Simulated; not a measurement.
# P8Mn8K8, r2SCAN: a self-consistent calculation at fixed positions

Program: an electronic-structure code (development build), plane waves with its own PAW datasets. The cell is a crystal's, with a point defect. It was generated, and needn't be a real material.

## Input

Lengths are in Å, energies in eV and positions fractional. Keys for the starting density, mixing and convergence are left out.

```yaml
crystal:
  lattice:
    - [8.664211, 4.391015, 0.316218]
    - [-0.018621, 8.819272, 0.074669]
    - [4.586876, 0.057656, 7.940115]
  atoms:
    - { symbol: P, position: [0.010298, 0.996698, 0.990654] }
    - { symbol: Mn, position: [0.995677, 0.514698, 0.013385] }
    - { symbol: Mn, position: [0.518119, 0.236587, 0.959869] }
    - { symbol: Mn, position: [0.518819, 0.731502, 0.997365] }
    - { symbol: Mn, position: [0.237745, 0.122142, 0.999097] }
    - { symbol: Mn, position: [0.248144, 0.627144, 0.004216] }
    - { symbol: Mn, position: [0.744858, 0.385239, 0.006487] }
    - { symbol: Mn, position: [0.746434, 0.878301, 0.005675] }
    - { symbol: K, position: [0.426253, 0.289088, 0.649756] }
    - { symbol: K, position: [0.431658, 0.775705, 0.637462] }
    - { symbol: K, position: [0.920247, 0.038667, 0.636441] }
    - { symbol: K, position: [0.927591, 0.543317, 0.63243] }
    - { symbol: K, position: [0.347527, 0.084635, 0.336715] }
    - { symbol: K, position: [0.306874, 0.598209, 0.372981] }
    - { symbol: K, position: [0.810211, 0.357697, 0.363749] }
    - { symbol: K, position: [0.795241, 0.853511, 0.370162] }
    - { symbol: P, position: [0.183667, 0.400002, 0.178722] }
    - { symbol: P, position: [0.156337, 0.921565, 0.17182] }
    - { symbol: P, position: [0.645177, 0.181794, 0.186848] }
    - { symbol: P, position: [0.667332, 0.670258, 0.174564] }
    - { symbol: Mn, position: [0.09463, 0.206938, 0.811614] }
    - { symbol: P, position: [0.070746, 0.715585, 0.832217] }
    - { symbol: P, position: [0.60022, 0.441326, 0.805884] }
    - { symbol: P, position: [0.589489, 0.949244, 0.816865] }
kpoints:
  mp_grid: { grid: [3, 3, 3], shift: [0.0, 0.5, 0.0] }
magnetization:
  spin_polarized: false
scf:
  occupations: { method: fermi_dirac }
  lower_state_search: "off"
hamiltonian:
  pseudopotentials: { kind: paw }
  xc: r2scan
basis:
  ecutwfc: 500
```

## Result

- Free energy: -49633.4908 eV per cell, -2068.0621 eV per atom (its zero depends on the PAW datasets)
- Energy extrapolated to zero smearing: -49632.8998 eV per cell
- Valence electrons: 232
- k-points at the start of the run: 14
- Spin: not polarised

Electrons near each atom are the smooth valence density's integral over a sphere (radii in Å: P 1.39, Mn 1.40, K 1.40). The spheres may overlap, only waves up to 11 Å⁻¹ are summed, and the values aren't ionic charges.

| Atom | Electrons |
|---|---|
| P 1 | 4.21 |
| Mn 2 | 14.18 |
| Mn 3 | 14.22 |
| Mn 4 | 14.12 |
| Mn 5 | 14.17 |
| Mn 6 | 14.10 |
| Mn 7 | 14.12 |
| Mn 8 | 14.23 |
| K 9 | 7.87 |
| K 10 | 7.85 |
| K 11 | 7.86 |
| K 12 | 7.86 |
| K 13 | 7.88 |
| K 14 | 7.84 |
| K 15 | 7.85 |
| K 16 | 7.84 |
| P 17 | 4.33 |
| P 18 | 4.37 |
| P 19 | 4.28 |
| P 20 | 4.49 |
| Mn 21 | 14.16 |
| P 22 | 4.42 |
| P 23 | 4.39 |
| P 24 | 4.39 |

Long-wave Fourier components of the smooth valence density, as the integral over the cell of the density times exp(-iG·r), in electrons:

| h k l | d, Å | Re | Im |
|---|---|---|---|
| 0 0 1 | 7.788 | 80.3 | 10.8 |
| 1 0 1 | 7.784 | -0.15 | 3.80 |
| 0 1 0 | 7.609 | -7.77 | -7.13 |
| 1 1 0 | 7.526 | -13.7 | -8.15 |
| 1 0 0 | 7.370 | -3.81 | -0.41 |
| 1 1 1 | 6.396 | -5.24 | -4.96 |
| 0 1 -1 | 6.316 | -19.5 | -5.75 |
| 0 1 1 | 4.854 | 3.74 | 0.76 |
| 1 -1 1 | 4.817 | -7.22 | 7.63 |
| 2 1 1 | 4.808 | -7.31 | -12.3 |
| 1 1 -1 | 4.776 | -15.3 | -5.02 |
| 1 0 2 | 4.585 | -6.25 | 4.47 |
| 1 2 0 | 4.409 | -18.8 | 2.46 |
| 1 0 -1 | 4.332 | -9.44 | -5.60 |

This state isn't known to be the ground state. Spin polarisation was switched off, and a magnetic state may lie much lower.
